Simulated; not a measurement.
# Au2Sb4La2, PBE: a self-consistent calculation at fixed positions

Program: an electronic-structure code (development build), plane waves with its own PAW datasets. The cell is strained, with displaced atoms. It was generated, and needn't be a real material.

## Input

Lengths are in Å, energies in eV and positions fractional. Keys for the starting density, mixing and convergence are left out.

```yaml
crystal:
  lattice:
    - [4.526343, -0.144427, 0.035157]
    - [-0.144427, 4.270351, 0.074012]
    - [0.082677, 0.174051, 10.578387]
  atoms:
    - { symbol: Au, position: [0.783833, 0.258022, 0.022041] }
    - { symbol: Au, position: [0.305072, 0.743775, 0.002269] }
    - { symbol: Sb, position: [0.220455, 0.206361, 0.176173] }
    - { symbol: Sb, position: [0.712299, 0.727279, 0.843499] }
    - { symbol: La, position: [0.242384, 0.197795, 0.759228] }
    - { symbol: La, position: [0.680389, 0.777887, 0.236052] }
    - { symbol: Sb, position: [0.715718, 0.205721, 0.521151] }
    - { symbol: Sb, position: [0.240343, 0.729384, 0.531762] }
kpoints:
  mp_grid: { grid: [4, 4, 2], shift: [0.0, 0.0, 0.5] }
magnetization:
  spin_polarized: false
scf:
  occupations: { method: fermi_dirac }
  lower_state_search: "off"
hamiltonian:
  pseudopotentials: { kind: paw }
  xc: pbe
basis:
  ecutwfc: 420
```

## Result

- Free energy: -64741.1490 eV per cell, -8092.6436 eV per atom (its zero depends on the PAW datasets)
- Energy extrapolated to zero smearing: -64741.1183 eV per cell
- Valence electrons: 120
- k-points at the start of the run: 16
- Spin: not polarised

Electrons near each atom are the smooth valence density's integral over a sphere (radii in Å: Au 1.40, Sb 1.40, La 1.40). The spheres may overlap, only waves up to 11 Å⁻¹ are summed, and the values aren't ionic charges.

| Atom | Electrons |
|---|---|
| Au 1 | 17.99 |
| Au 2 | 18.04 |
| Sb 3 | 13.36 |
| Sb 4 | 13.36 |
| La 5 | 8.30 |
| La 6 | 8.31 |
| Sb 7 | 13.08 |
| Sb 8 | 13.12 |

Long-wave Fourier components of the smooth valence density, as its integral over the cell times exp(-iG·r), in electrons:

| h k l | d, Å | Re | Im |
|---|---|---|---|
| 0 0 1 | 10.573 | 23.9 | 1.09 |
| 0 0 2 | 5.286 | 27.5 | -11.8 |
| 1 0 0 | 4.518 | -6.86 | -0.48 |
| 0 1 0 | 4.262 | 4.98 | 0.87 |
| 1 0 1 | 4.181 | -5.40 | 0.18 |
| 1 0 -1 | 4.129 | 3.52 | 3.43 |
| 0 1 1 | 4.001 | -11.6 | -1.39 |
| 0 1 -1 | 3.906 | 7.31 | 4.24 |
| 0 0 3 | 3.524 | -14.1 | 7.11 |
| 1 0 2 | 3.464 | -15.0 | -0.58 |
| 1 0 -2 | 3.406 | 11.7 | 6.23 |
| 0 1 2 | 3.375 | -20.0 | -1.26 |
| 0 1 -2 | 3.263 | 13.4 | 5.36 |
| 1 -1 0 | 3.208 | -15.8 | 9.31 |

This state isn't known to be the ground state.
